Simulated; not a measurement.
# PbGeS4Li2, LDA: a self-consistent calculation at fixed positions

Program: an electronic-structure code (development build), plane waves with its own PAW datasets. The cell matches entry 4002652 of the Crystallography Open Database, at 1.006 times its volume per atom.

## Input

Lengths are in Å, energies in eV and positions fractional. Keys for the starting density, mixing and convergence are left out.

```yaml
crystal:
  lattice:
    - [-3.267958, 3.267958, 3.888191]
    - [3.267958, -3.267958, 3.888191]
    - [3.267958, 3.267958, -3.888191]
  atoms:
    - { symbol: Pb, position: [0.0, 0.0, 0.0] }
    - { symbol: Ge, position: [0.5, 0.5, 0.0] }
    - { symbol: S, position: [0.4654, 0.4654, 0.606] }
    - { symbol: S, position: [0.5346, 0.1406, 0.0] }
    - { symbol: S, position: [0.8594, 0.8594, 0.394] }
    - { symbol: S, position: [0.1406, 0.5346, 0.0] }
    - { symbol: Li, position: [0.75, 0.25, 0.5] }
    - { symbol: Li, position: [0.25, 0.75, 0.5] }
kpoints:
  mp_grid: { grid: [4, 4, 4], shift: [0.5, 0.5, 0.5] }
magnetization:
  spin_polarized: false
scf:
  occupations: { method: fermi_dirac }
  lower_state_search: "off"
hamiltonian:
  pseudopotentials: { kind: paw }
  xc: lda
basis:
  ecutwfc: 420
```

## Result

- Free energy: -19706.1474 eV per cell, -2463.2684 eV per atom (its zero depends on the PAW datasets)
- Energy extrapolated to zero smearing: -19706.1474 eV per cell
- Valence electrons: 58
- k-points at the start of the run: 11
- Spin: not polarised

Electrons near each atom are the smooth valence density's integral over a sphere (radii in Å: Pb 1.40, Ge 1.40, S 1.32, Li 1.40). The spheres may overlap, only waves up to 11 Å⁻¹ are summed, and the values aren't ionic charges.

| Atom | Electrons |
|---|---|
| Pb 1 | 11.79 |
| Ge 2 | 13.44 |
| S 3 | 5.33 |
| S 4 | 5.33 |
| S 5 | 5.33 |
| S 6 | 5.33 |
| Li 7 | 2.83 |
| Li 8 | 2.83 |

Long-wave Fourier components of the smooth valence density, as its integral over the cell times exp(-iG·r), in electrons:

| h k l | d, Å | Re | Im |
|---|---|---|---|
| 0 1 0 | 5.003 | -4.22 | 0.00 |
| 0 1 -1 | 5.003 | -4.22 | 0.00 |
| 1 0 0 | 5.003 | -4.22 | 0.00 |
| 1 0 -1 | 5.003 | -4.22 | 0.00 |
| 0 0 1 | 4.622 | 19.1 | 0.00 |
| 1 -1 0 | 4.622 | 19.1 | 0.00 |
| 1 1 -1 | 3.888 | 9.08 | 0.00 |
| 1 -1 1 | 3.268 | 12.4 | 0.00 |
| 1 -1 -1 | 3.268 | 12.4 | 0.00 |
| 0 2 -1 | 2.975 | 20.1 | -8.33 |
| 1 1 0 | 2.975 | 20.1 | 8.33 |
| 1 1 -2 | 2.975 | 20.1 | 8.33 |
| 2 0 -1 | 2.975 | 20.1 | -8.33 |
| 2 -1 -1 | 2.736 | -1.14 | 4.52 |

This state isn't known to be the ground state.
